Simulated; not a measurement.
# N2K6, LDA: a self-consistent calculation at fixed positions

Program: an electronic-structure code (development build), plane waves with its own PAW datasets. The cell is a known structure type with other elements put in, at an estimated volume. It was generated, and needn't be a real material.

## Input

Lengths are in Å, energies in eV and positions fractional. Keys for the starting density, mixing and convergence are left out.

```yaml
crystal:
  lattice:
    - [5.60646, 0.0, 0.0]
    - [-2.80323, 4.855341, 0.0]
    - [0.0, 0.0, 9.940073]
  atoms:
    - { symbol: "N", position: [0.3333, 0.6667, 0.25] }
    - { symbol: "N", position: [0.6666, 0.3333, 0.75] }
    - { symbol: K, position: [0.0, 0.0, 0.25] }
    - { symbol: K, position: [0.0, 0.0, 0.75] }
    - { symbol: K, position: [0.3333, 0.6667, 0.5833] }
    - { symbol: K, position: [0.6666, 0.3333, 0.0833] }
    - { symbol: K, position: [0.3333, 0.6667, 0.9167] }
    - { symbol: K, position: [0.6667, 0.3334, 0.4167] }
kpoints:
  mp_grid: { grid: [4, 4, 2], shift: [0.0, 0.0, 0.5] }
magnetization:
  spin_polarized: false
scf:
  occupations: { method: fermi_dirac, width: 0.1265 }
  lower_state_search: "off"
hamiltonian:
  pseudopotentials: { kind: paw }
  xc: lda
basis:
  ecutwfc: 420
```

## Result

- Free energy: -9720.0190 eV per cell, -1215.0024 eV per atom (its zero depends on the PAW datasets)
- Energy extrapolated to zero smearing: -9719.9445 eV per cell
- Valence electrons: 64
- k-points at the start of the run: 16
- Spin: not polarised

Electrons near each atom are the smooth valence density's integral over a sphere (radii in Å: N 1.02, K 1.40). The spheres may overlap, only waves up to 11 Å⁻¹ are summed, and the values aren't ionic charges.

| Atom | Electrons |
|---|---|
| N 1 | 4.28 |
| N 2 | 4.28 |
| K 3 | 7.83 |
| K 4 | 7.83 |
| K 5 | 7.82 |
| K 6 | 7.82 |
| K 7 | 7.82 |
| K 8 | 7.82 |

Long-wave Fourier components of the smooth valence density, as the integral over the cell of the density times exp(-iG·r), in electrons:

| h k l | d, Å | Re | Im |
|---|---|---|---|
| 0 0 2 | 4.970 | -9.60 | 0.00 |
| 0 1 0 | 4.855 | -4.73 | 0.00 |
| 1 0 0 | 4.855 | -4.73 | 0.00 |
| 1 -1 0 | 4.855 | -4.73 | -0.01 |
| 0 1 1 | 4.363 | -3.44 | 0.00 |
| 0 1 -1 | 4.363 | 3.45 | 0.00 |
| 1 0 1 | 4.363 | 3.44 | 0.00 |
| 1 0 -1 | 4.363 | -3.45 | 0.00 |
| 1 -1 1 | 4.363 | -3.45 | 0.00 |
| 1 -1 -1 | 4.363 | 3.45 | 0.00 |
| 0 1 2 | 3.473 | -13.2 | 0.00 |
| 0 1 -2 | 3.473 | -13.2 | 0.00 |
| 1 0 2 | 3.473 | -13.2 | 0.00 |
| 1 0 -2 | 3.473 | -13.2 | 0.00 |

This state isn't known to be the ground state.
